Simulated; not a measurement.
# YTi2Ga4, PBE: a self-consistent calculation at fixed positions

Program: an electronic-structure code (development build), plane waves with its own PAW datasets. The cell is a crystal's, with a point defect. It was generated, and needn't be a real material.

## Input

Lengths are in Å, energies in eV and positions fractional. Keys for the starting density, mixing and convergence are left out.

```yaml
crystal:
  lattice:
    - [-3.380058, 3.455513, 2.847068]
    - [3.372318, -3.293145, 2.638869]
    - [3.342639, 3.255726, -2.648342]
  atoms:
    - { symbol: "Y", position: [0.017308, 0.026961, 0.011976] }
    - { symbol: Ti, position: [0.322149, 0.314952, 0.639141] }
    - { symbol: Ga, position: [0.276599, 0.674551, 0.98479] }
    - { symbol: Ga, position: [0.691732, 0.683186, 0.394873] }
    - { symbol: Ga, position: [0.707433, 0.323339, 0.012163] }
    - { symbol: Ga, position: [0.742781, 0.239043, 0.491117] }
    - { symbol: Ti, position: [0.244261, 0.765679, 0.5039] }
kpoints:
  mp_grid: { grid: [4, 4, 4], shift: [0.0, 0.5, 0.5] }
magnetization:
  spin_polarized: false
scf:
  occupations: { method: fermi_dirac }
  lower_state_search: "off"
hamiltonian:
  pseudopotentials: { kind: paw }
  xc: pbe
basis:
  ecutwfc: 420
```

## Result

- Free energy: -23982.4267 eV per cell, -3426.0610 eV per atom (its zero depends on the PAW datasets)
- Energy extrapolated to zero smearing: -23982.3302 eV per cell
- Valence electrons: 87
- k-points at the start of the run: 32
- Spin: not polarised

Electrons near each atom are the smooth valence density's integral over a sphere (radii in Å: Y 1.40, Ti 1.40, Ga 1.40). The spheres may overlap, only waves up to 11 Å⁻¹ are summed, and the values aren't ionic charges.

| Atom | Electrons |
|---|---|
| Y 1 | 8.95 |
| Ti 2 | 11.01 |
| Ga 3 | 12.22 |
| Ga 4 | 12.21 |
| Ga 5 | 12.28 |
| Ga 6 | 12.16 |
| Ti 7 | 10.92 |

Long-wave Fourier components of the smooth valence density, as its integral over the cell times exp(-iG·r), in electrons:

| h k l | d, Å | Re | Im |
|---|---|---|---|
| 1 -1 0 | 4.770 | -9.18 | -2.35 |
| 0 0 1 | 4.718 | -5.72 | -0.11 |
| 1 0 0 | 4.370 | -5.30 | 2.03 |
| 1 0 -1 | 4.250 | -6.57 | -3.80 |
| 0 1 0 | 4.240 | -8.75 | -1.44 |
| 0 1 -1 | 4.124 | -8.13 | -1.34 |
| 1 -1 -1 | 3.357 | -3.17 | 1.28 |
| 1 -1 1 | 3.351 | -5.21 | 1.10 |
| 1 1 -1 | 2.739 | 21.6 | 0.78 |
| 2 -1 0 | 2.702 | 11.2 | 1.37 |
| 1 0 1 | 2.680 | 16.7 | -5.75 |
| 2 -1 -1 | 2.674 | 14.9 | 1.44 |
| 0 1 1 | 2.651 | 7.30 | -1.45 |
| 1 -2 0 | 2.610 | 11.2 | -2.10 |

This state isn't known to be the ground state.
